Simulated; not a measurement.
# Au2Cs2Bi6, PBE: a self-consistent calculation at fixed positions

Program: an electronic-structure code (development build), plane waves with its own PAW datasets. The cell is a known structure type with other elements put in, then strained and with its atoms displaced. It was generated, and needn't be a real material.

## Input

Lengths are in Å, energies in eV and positions fractional. Keys for the starting density, mixing and convergence are left out.

```yaml
crystal:
  lattice:
    - [0.144748, 7.538331, -0.047253]
    - [7.815794, 0.144748, -0.102276]
    - [4.054486, 3.875828, -5.889477]
  atoms:
    - { symbol: Au, position: [0.023902, 0.997879, 0.99734] }
    - { symbol: Au, position: [0.494688, 0.4893, 0.997331] }
    - { symbol: Cs, position: [0.706661, 0.239159, 0.527667] }
    - { symbol: Cs, position: [0.239251, 0.744542, 0.516701] }
    - { symbol: Bi, position: [0.290904, 0.296299, 0.410288] }
    - { symbol: Bi, position: [0.730346, 0.702256, 0.583084] }
    - { symbol: Bi, position: [0.218698, 0.232258, 0.990764] }
    - { symbol: Bi, position: [0.245892, 0.785239, 0.989241] }
    - { symbol: Bi, position: [0.74096, 0.758152, 0.032228] }
    - { symbol: Bi, position: [0.768906, 0.223567, 0.010452] }
kpoints:
  mp_grid: { grid: [3, 3, 3], shift: [0.0, 0.5, 0.5] }
magnetization:
  spin_polarized: false
scf:
  occupations: { method: fermi_dirac }
  lower_state_search: "off"
hamiltonian:
  pseudopotentials: { kind: paw }
  xc: pbe
basis:
  ecutwfc: 420
```

## Result

- Free energy: -112013.9428 eV per cell, -11201.3943 eV per atom (its zero depends on the PAW datasets)
- Energy extrapolated to zero smearing: -112013.8584 eV per cell
- Valence electrons: 146
- k-points at the start of the run: 14
- Spin: not polarised

Electrons near each atom are the smooth valence density's integral over a sphere (radii in Å: Au 1.40, Cs 1.40, Bi 1.40). The spheres may overlap, only waves up to 11 Å⁻¹ are summed, and the values aren't ionic charges.

| Atom | Electrons |
|---|---|
| Au 1 | 18.50 |
| Au 2 | 18.27 |
| Cs 3 | 6.71 |
| Cs 4 | 6.71 |
| Bi 5 | 12.94 |
| Bi 6 | 12.93 |
| Bi 7 | 13.01 |
| Bi 8 | 13.03 |
| Bi 9 | 12.80 |
| Bi 10 | 12.87 |

Long-wave Fourier components of the smooth valence density, as its integral over the cell times exp(-iG·r), in electrons:

| h k l | d, Å | Re | Im |
|---|---|---|---|
| 0 1 1 | 6.561 | 2.63 | -1.42 |
| 0 1 0 | 6.408 | -0.21 | -1.00 |
| 1 0 1 | 6.356 | 0.55 | -2.54 |
| 1 0 0 | 6.290 | -2.77 | -2.84 |
| 0 0 1 | 5.813 | 48.1 | 0.16 |
| 1 1 1 | 5.527 | 45.0 | -5.80 |
| 1 -1 0 | 5.323 | 44.3 | -3.54 |
| 1 1 2 | 4.059 | 22.7 | -1.45 |
| 1 1 0 | 3.954 | 19.5 | -1.98 |
| 1 -1 -1 | 3.944 | 18.7 | 4.47 |
| 1 -1 1 | 3.908 | 22.1 | -0.85 |
| 0 2 1 | 3.905 | 19.0 | 4.25 |
| 2 0 1 | 3.767 | 17.0 | -4.86 |
| 0 1 2 | 3.507 | 19.8 | -0.77 |

This state isn't known to be the ground state.
